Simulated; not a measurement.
# Cd3Al6, PBE with spin-orbit coupling: a self-consistent calculation at fixed positions

Program: an electronic-structure code (development build), plane waves with its own PAW datasets. The cell is a known structure type with other elements put in, then strained and with its atoms displaced. It was generated, and needn't be a real material.

## Input

Lengths are in Å, energies in eV and positions fractional. Keys for the starting density, mixing and convergence are left out.

```yaml
crystal:
  lattice:
    - [4.914009, 0.111007, -0.018518]
    - [-2.360869, 4.3752, 0.055232]
    - [-0.025795, 0.073945, 6.972164]
  atoms:
    - { symbol: Cd, position: [0.589732, 0.547508, 0.150485] }
    - { symbol: Cd, position: [0.005723, 0.516451, 0.810905] }
    - { symbol: Cd, position: [0.54421, 0.032924, 0.515102] }
    - { symbol: Al, position: [0.825572, 0.186705, 0.149638] }
    - { symbol: Al, position: [0.695544, 0.800066, 0.886701] }
    - { symbol: Al, position: [0.85192, 0.654941, 0.523349] }
    - { symbol: Al, position: [0.160447, 0.856101, 0.194895] }
    - { symbol: Al, position: [0.310809, 0.179415, 0.826782] }
    - { symbol: Al, position: [0.082908, 0.326156, 0.499672] }
kpoints:
  mp_grid: { grid: [4, 4, 3], shift: [0.0, 0.5, 0.5] }
magnetization:
  noncollinear: true
  spin_orbit: true
scf:
  occupations: { method: fermi_dirac, width: 0.0816 }
hamiltonian:
  pseudopotentials: { kind: paw_fr }
  xc: pbe
basis:
  ecutwfc: 420
```

## Result

- Free energy: -27990.5354 eV per cell, -3110.0595 eV per atom (its zero depends on the PAW datasets)
- Energy extrapolated to zero smearing: -27990.5015 eV per cell
- Valence electrons: 78
- k-points at the start of the run: 24
- Spin: spinor wavefunctions, with every site's spin moment under 0.01 μB

Electrons near each atom are the smooth valence density's integral over a sphere (radii in Å: Cd 1.40, Al 1.40). The spheres may overlap, only waves up to 11 Å⁻¹ are summed, and the values aren't ionic charges.

| Atom | Electrons |
|---|---|
| Cd 1 | 19.22 |
| Cd 2 | 19.18 |
| Cd 3 | 19.04 |
| Al 4 | 2.24 |
| Al 5 | 2.61 |
| Al 6 | 2.39 |
| Al 7 | 2.13 |
| Al 8 | 2.11 |
| Al 9 | 2.39 |

Long-wave Fourier components of the smooth valence density, as its integral over the cell times exp(-iG·r), in electrons:

| h k l | d, Å | Re | Im |
|---|---|---|---|
| 0 0 1 | 6.971 | -0.33 | 3.74 |
| 0 1 0 | 4.427 | -14.9 | 2.92 |
| 1 0 0 | 4.377 | -10.7 | 13.2 |
| 1 -1 0 | 4.215 | -15.4 | -4.45 |
| 0 1 1 | 3.773 | -24.6 | 5.20 |
| 1 0 1 | 3.712 | 17.9 | 22.4 |
| 1 0 -1 | 3.702 | 4.47 | -21.1 |
| 0 1 -1 | 3.701 | -29.5 | 7.70 |
| 1 -1 -1 | 3.635 | 20.2 | 21.6 |
| 1 -1 1 | 3.580 | 15.6 | -28.6 |
| 0 0 2 | 3.485 | -0.32 | -6.61 |
| 0 1 2 | 2.767 | 26.5 | -4.12 |
| 1 0 2 | 2.731 | -9.86 | 22.6 |
| 1 0 -2 | 2.722 | -24.7 | -18.5 |

This state isn't known to be the ground state.
